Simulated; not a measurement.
# NNi2Mg, HSE06: a self-consistent calculation at fixed positions

Program: an electronic-structure code (development build), plane waves with its own PAW datasets. The cell is a known structure type with other elements put in, then strained and with its atoms displaced. It was generated, and needn't be a real material.

## Input

Lengths are in Å, energies in eV and positions fractional. Keys for the starting density, mixing and convergence are left out.

```yaml
crystal:
  lattice:
    - [0.037711, 2.645507, 2.697849]
    - [2.684271, 0.046554, 2.689006]
    - [2.68709, 2.639482, 0.043735]
  atoms:
    - { symbol: "N", position: [0.501901, 0.49869, 0.505008] }
    - { symbol: Ni, position: [0.249015, 0.217686, 0.277237] }
    - { symbol: Ni, position: [0.751499, 0.720796, 0.769063] }
    - { symbol: Mg, position: [0.978366, 0.009469, 0.002616] }
kpoints:
  mp_grid: { grid: [4, 4, 4], shift: [0, 0, 0] }
magnetization:
  spin_polarized: false
scf:
  occupations: { method: fermi_dirac, width: 0.0177 }
hamiltonian:
  pseudopotentials: { kind: paw }
  xc: hse06
basis:
  ecutwfc: 420
```

## Result

The hybrid ran on the mesh above. Its free energy and density were then corrected to a 6×6×6 mesh, by adding the change that a PBE run showed between the two meshes.

- Free energy: -13978.5680 eV per cell, -3494.6420 eV per atom (its zero depends on the PAW datasets)
- Valence electrons: 51
- k-points at the start of the run: 36
- Spin: not polarised

Electrons near each atom are the smooth valence density's integral over a sphere (radii in Å: N 1.02, Ni 1.38, Mg 1.40). The spheres may overlap, only waves up to 11 Å⁻¹ are summed, and the values aren't ionic charges.

| Atom | Electrons |
|---|---|
| N 1 | 4.60 |
| Ni 2 | 18.15 |
| Ni 3 | 18.14 |
| Mg 4 | 10.05 |

Long-wave Fourier components of the smooth valence density, as its integral over the cell times exp(-iG·r), in electrons:

| h k l | d, Å | Re | Im |
|---|---|---|---|
| 1 1 1 | 3.112 | 4.08 | 0.55 |
| 1 0 0 | 3.054 | 3.99 | 1.02 |
| 0 0 1 | 3.044 | 3.13 | 0.12 |
| 0 1 0 | 3.039 | 4.09 | -0.44 |
| 1 1 0 | 2.671 | -15.7 | -4.45 |
| 0 1 1 | 2.666 | -16.1 | -1.83 |
| 1 0 1 | 2.619 | -15.8 | 4.45 |
| 1 2 1 | 1.899 | 27.0 | 4.80 |
| 2 1 1 | 1.889 | 27.3 | 1.90 |
| 1 1 2 | 1.883 | 27.2 | -1.87 |
| 1 0 -1 | 1.875 | 26.9 | 3.75 |
| 1 -1 0 | 1.854 | 26.5 | -2.84 |
| 0 1 -1 | 1.852 | 25.7 | 6.44 |
| 2 2 1 | 1.624 | 3.80 | 0.73 |

This state isn't known to be the ground state.
